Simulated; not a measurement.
# Dy2Ag4, PBE +U: a self-consistent calculation at fixed positions

Program: an electronic-structure code (development build), plane waves with its own PAW datasets. The cell matches entry 1509788 of the Crystallography Open Database, at 1.007 times its volume per atom.

## Input

Lengths are in Å, energies in eV and positions fractional. Keys for the starting density, mixing and convergence are left out.

```yaml
crystal:
  lattice:
    - [-3.69114942, 3.69114942, 9.20833041]
    - [1.84557471, -1.84557471, 4.60416521]
    - [1.84557471, 1.84557471, -4.60416521]
  atoms:
    - { symbol: Dy, position: [0.0, 0.0, 0.0], spin: 5.0 }
    - { symbol: Dy, position: [0.5, 0.0, 0.0], spin: -5.0 }
    - { symbol: Ag, position: [0.1635, 0.327, 0.0] }
    - { symbol: Ag, position: [0.6635, 0.327, 0.0] }
    - { symbol: Ag, position: [0.3365, 0.673, 0.0] }
    - { symbol: Ag, position: [0.8365, 0.673, 0.0] }
kpoints:
  mp_grid: { grid: [3, 5, 7], shift: [0.0, 0.5, 0.5] }
magnetization:
  spin_polarized: true
scf:
  occupations: { method: cold, width: 0.0302 }
hamiltonian:
  pseudopotentials: { kind: paw }
  xc: pbe
  hubbard: { projectors: atomic, sites: [{ species: Dy, l: f, u_eff: 2.71 }] }
basis:
  ecutwfc: 420
```

## Result

- Free energy: -51573.7806 eV per cell, -8595.6301 eV per atom (its zero depends on the PAW datasets)
- Energy extrapolated to zero smearing: -51573.7806 eV per cell
- Valence electrons: 116
- k-points at the start of the run: 53
- Spin: collinear
- Total spin moment of the cell: about 0.0 μB

Electrons near each atom are the smooth valence density's integral over a sphere (radii in Å: Dy 1.40, Ag 1.40). The spheres may overlap, only waves up to 11 Å⁻¹ are summed, and the values aren't ionic charges. The spin moments are the program's own, from other spheres that don't overlap.

| Atom | Electrons | Spin moment, μB |
|---|---|---|
| Dy 1 | 17.80 | 4.81 |
| Dy 2 | 17.80 | -4.81 |
| Ag 3 | 18.13 | 0.00 |
| Ag 4 | 18.13 | 0.00 |
| Ag 5 | 18.13 | 0.00 |
| Ag 6 | 18.13 | 0.00 |

Long-wave Fourier components of the smooth valence density, as its integral over the cell times exp(-iG·r), in electrons:

| h k l | d, Å | Re | Im |
|---|---|---|---|
| 2 1 -1 | 4.604 | -4.10 | 0.00 |
| 0 1 -1 | 3.426 | 1.65 | 0.00 |
| 0 1 0 | 3.426 | 1.65 | 0.00 |
| 2 0 -1 | 3.426 | 1.65 | 0.00 |
| 2 0 0 | 3.426 | 1.65 | 0.00 |
| 0 0 1 | 2.610 | 67.5 | 0.00 |
| 2 -1 0 | 2.610 | 67.5 | 0.00 |
| 2 2 -2 | 2.360 | 60.9 | 0.00 |
| 2 2 -1 | 2.360 | 60.9 | 0.00 |
| 4 1 -2 | 2.360 | 60.9 | 0.00 |
| 4 1 -1 | 2.360 | 60.9 | 0.00 |
| 4 2 -2 | 2.302 | 5.86 | 0.00 |
| 0 2 -1 | 2.271 | -2.15 | 0.00 |
| 2 1 -2 | 2.271 | -2.14 | 0.00 |

This state isn't known to be the ground state. An open f shell has many self-consistent states, and a run often ends in a higher one.
